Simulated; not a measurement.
# SnHgH2Se4, r2SCAN: a self-consistent calculation at fixed positions

Program: an electronic-structure code (development build), plane waves with its own PAW datasets. The cell is a known structure type with other elements put in, then strained and with its atoms displaced. It was generated, and needn't be a real material.

## Input

Lengths are in Å, energies in eV and positions fractional. Keys for the starting density, mixing and convergence are left out.

```yaml
crystal:
  lattice:
    - [-3.728913, 3.709443, 3.235361]
    - [3.692023, -3.813033, 3.312794]
    - [3.59151, 3.675631, -3.355621]
  atoms:
    - { symbol: Sn, position: [0.481304, 0.473396, 0.980316] }
    - { symbol: Hg, position: [0.977748, 0.98739, 0.987569] }
    - { symbol: H, position: [0.474253, 0.96808, 0.474584] }
    - { symbol: H, position: [0.971634, 0.501513, 0.506538] }
    - { symbol: Se, position: [0.554013, 0.570766, 0.642295] }
    - { symbol: Se, position: [0.457274, 0.134384, 0.025841] }
    - { symbol: Se, position: [0.893109, 0.895939, 0.342021] }
    - { symbol: Se, position: [0.098674, 0.430642, 0.982378] }
kpoints:
  mp_grid: { grid: [4, 4, 4], shift: [0.0, 0.5, 0.5] }
magnetization:
  spin_polarized: false
scf:
  occupations: { method: fermi_dirac }
  lower_state_search: "off"
hamiltonian:
  pseudopotentials: { kind: paw }
  xc: r2scan
basis:
  ecutwfc: 500
```

## Result

- Free energy: -41802.9965 eV per cell, -5225.3746 eV per atom (its zero depends on the PAW datasets)
- Energy extrapolated to zero smearing: -41802.9081 eV per cell
- Valence electrons: 100
- k-points at the start of the run: 32
- Spin: not polarised

Electrons near each atom are the smooth valence density's integral over a sphere (radii in Å: Sn 1.40, Hg 1.40, H 0.66, Se 1.40). The spheres may overlap, only waves up to 11 Å⁻¹ are summed, and the values aren't ionic charges.

| Atom | Electrons |
|---|---|
| Sn 1 | 12.97 |
| Hg 2 | 18.85 |
| H 3 | 0.41 |
| H 4 | 0.40 |
| Se 5 | 15.15 |
| Se 6 | 15.26 |
| Se 7 | 15.10 |
| Se 8 | 15.16 |

Long-wave Fourier components of the smooth valence density, as its integral over the cell times exp(-iG·r), in electrons:

| h k l | d, Å | Re | Im |
|---|---|---|---|
| 1 -1 0 | 5.282 | 41.1 | 1.67 |
| 0 0 1 | 5.087 | 37.0 | 1.05 |
| 0 1 -1 | 4.977 | 2.60 | -2.98 |
| 1 0 -1 | 4.897 | 1.88 | -2.40 |
| 0 1 0 | 4.837 | 0.80 | -2.10 |
| 1 0 0 | 4.819 | 1.16 | 2.50 |
| 1 -1 1 | 3.689 | -4.18 | 1.14 |
| 1 -1 -1 | 3.640 | 3.31 | -2.43 |
| 1 1 -1 | 3.273 | -20.9 | 6.49 |
| 1 -2 1 | 3.005 | 8.94 | -27.5 |
| 1 -2 0 | 2.961 | 8.89 | -31.0 |
| 2 -1 -1 | 2.953 | 4.98 | 33.3 |
| 2 -1 0 | 2.948 | 5.12 | 32.4 |
| 0 1 -2 | 2.945 | 3.26 | -29.1 |

This state isn't known to be the ground state.
